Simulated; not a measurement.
# NdSn3, HSE06: a self-consistent calculation at fixed positions

Program: an electronic-structure code (development build), plane waves with its own PAW datasets. The cell matches entry 1523883 of the Crystallography Open Database, at 1.032 times its volume per atom.

## Input

Lengths are in Å, energies in eV and positions fractional. Keys for the starting density, mixing and convergence are left out.

```yaml
crystal:
  lattice:
    - [4.754309, 0.0, 0.0]
    - [0.0, 4.754309, 0.0]
    - [0.0, 0.0, 4.754309]
  atoms:
    - { symbol: Nd, position: [0.0, 0.0, 0.0], spin: 3.0 }
    - { symbol: Sn, position: [0.0, 0.5, 0.5], spin: 0.0 }
    - { symbol: Sn, position: [0.5, 0.0, 0.5], spin: 0.0 }
    - { symbol: Sn, position: [0.5, 0.5, 0.0], spin: 0.0 }
kpoints:
  mp_grid: { grid: [4, 4, 4], shift: [0, 0, 0] }
magnetization:
  spin_polarized: true
scf:
  occupations: { method: fermi_dirac, width: 0.0235 }
hamiltonian:
  pseudopotentials: { kind: paw }
  xc: hse06
basis:
  ecutwfc: 420
```

## Result

- Free energy: -25420.9833 eV per cell, -6355.2458 eV per atom (its zero depends on the PAW datasets)
- Energy extrapolated to zero smearing: -25420.9802 eV per cell
- Valence electrons: 56
- k-points at the start of the run: 10
- Spin: collinear
- Total spin moment of the cell: about 3.3 μB

Electrons near each atom are the smooth valence density's integral over a sphere (radii in Å: Nd 1.40, Sn 1.40). The spheres may overlap, only waves up to 11 Å⁻¹ are summed, and the values aren't ionic charges. The spin moments are the program's own, from other spheres that don't overlap.

| Atom | Electrons | Spin moment, μB |
|---|---|---|
| Nd 1 | 11.45 | 3.11 |
| Sn 2 | 12.19 | 0.02 |
| Sn 3 | 12.19 | 0.02 |
| Sn 4 | 12.19 | 0.02 |

Long-wave Fourier components of the smooth valence density, as its integral over the cell times exp(-iG·r), in electrons:

| h k l | d, Å | Re | Im |
|---|---|---|---|
| 0 0 1 | 4.754 | -1.06 | 0.00 |
| 0 1 0 | 4.754 | -1.06 | 0.00 |
| 1 0 0 | 4.754 | -1.06 | 0.00 |
| 0 1 1 | 3.362 | -1.61 | 0.00 |
| 0 1 -1 | 3.362 | -1.61 | 0.00 |
| 1 0 1 | 3.362 | -1.61 | 0.00 |
| 1 0 -1 | 3.362 | -1.61 | 0.00 |
| 1 1 0 | 3.362 | -1.61 | 0.00 |
| 1 -1 0 | 3.362 | -1.61 | 0.00 |
| 1 1 1 | 2.745 | 28.2 | 0.00 |
| 1 1 -1 | 2.745 | 28.2 | 0.00 |
| 1 -1 1 | 2.745 | 28.2 | 0.00 |
| 1 -1 -1 | 2.745 | 28.2 | 0.00 |
| 0 0 2 | 2.377 | 23.8 | 0.00 |

This state isn't known to be the ground state. A hybrid can settle in a wrong state on a partly filled d or f shell, so these values are doubtful.
